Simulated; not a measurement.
# CdGa2Te4Zn, r2SCAN: a self-consistent calculation at fixed positions

Program: an electronic-structure code (development build), plane waves with its own PAW datasets. The cell is a crystal's, with a point defect. It was generated, and needn't be a real material.

## Input

Lengths are in Å, energies in eV and positions fractional. Keys for the starting density, mixing and convergence are left out.

```yaml
crystal:
  lattice:
    - [-0.007895, 6.189341, -0.045942]
    - [6.161072, -0.007895, 0.057934]
    - [3.020441, 3.135247, -6.220408]
  atoms:
    - { symbol: Cd, position: [0.985866, 0.010579, 0.982028] }
    - { symbol: Ga, position: [0.731874, 0.232371, 0.529262] }
    - { symbol: Ga, position: [0.468651, 0.518832, 0.012237] }
    - { symbol: Te, position: [0.405726, 0.450558, 0.676005] }
    - { symbol: Te, position: [0.611723, 0.10053, 0.263054] }
    - { symbol: Te, position: [0.87428, 0.879496, 0.696122] }
    - { symbol: Te, position: [0.131411, 0.616845, 0.278655] }
    - { symbol: Zn, position: [0.567094, 0.69271, 0.205522] }
kpoints:
  mp_grid: { grid: [3, 3, 3], shift: [0.5, 0.5, 0.5] }
magnetization:
  spin_polarized: false
scf:
  occupations: { method: fermi_dirac }
  lower_state_search: "off"
hamiltonian:
  pseudopotentials: { kind: paw }
  xc: r2scan
basis:
  ecutwfc: 500
```

## Result

- Free energy: -47153.8887 eV per cell, -5894.2361 eV per atom (its zero depends on the PAW datasets)
- Energy extrapolated to zero smearing: -47153.8361 eV per cell
- Valence electrons: 122
- k-points at the start of the run: 14
- Spin: not polarised

Electrons near each atom are the smooth valence density's integral over a sphere (radii in Å: Cd 1.40, Ga 1.40, Te 1.40, Zn 1.40). The spheres may overlap, only waves up to 11 Å⁻¹ are summed, and the values aren't ionic charges.

| Atom | Electrons |
|---|---|
| Cd 1 | 18.73 |
| Ga 2 | 12.09 |
| Ga 3 | 12.03 |
| Te 4 | 14.11 |
| Te 5 | 14.12 |
| Te 6 | 14.17 |
| Te 7 | 14.22 |
| Zn 8 | 11.39 |

Long-wave Fourier components of the smooth valence density, as its integral over the cell times exp(-iG·r), in electrons:

| h k l | d, Å | Re | Im |
|---|---|---|---|
| 0 0 1 | 6.225 | 6.56 | -9.20 |
| 1 0 1 | 5.574 | 4.25 | 2.78 |
| 0 1 0 | 5.562 | 1.49 | 4.94 |
| 1 0 0 | 5.510 | -7.54 | 15.8 |
| 0 1 1 | 5.481 | 14.9 | 15.2 |
| 1 -1 0 | 4.371 | 22.2 | 18.5 |
| 1 1 1 | 4.361 | 6.88 | -1.85 |
| 1 -1 1 | 3.617 | 35.1 | 39.4 |
| 1 1 0 | 3.576 | 38.0 | 34.6 |
| 1 1 2 | 3.567 | 36.0 | -30.2 |
| 1 -1 -1 | 3.539 | 25.0 | -27.9 |
| 0 1 -1 | 3.472 | -1.38 | 7.09 |
| 1 0 2 | 3.470 | 18.0 | 16.5 |
| 1 0 -1 | 3.424 | 5.71 | -18.1 |

This state isn't known to be the ground state.
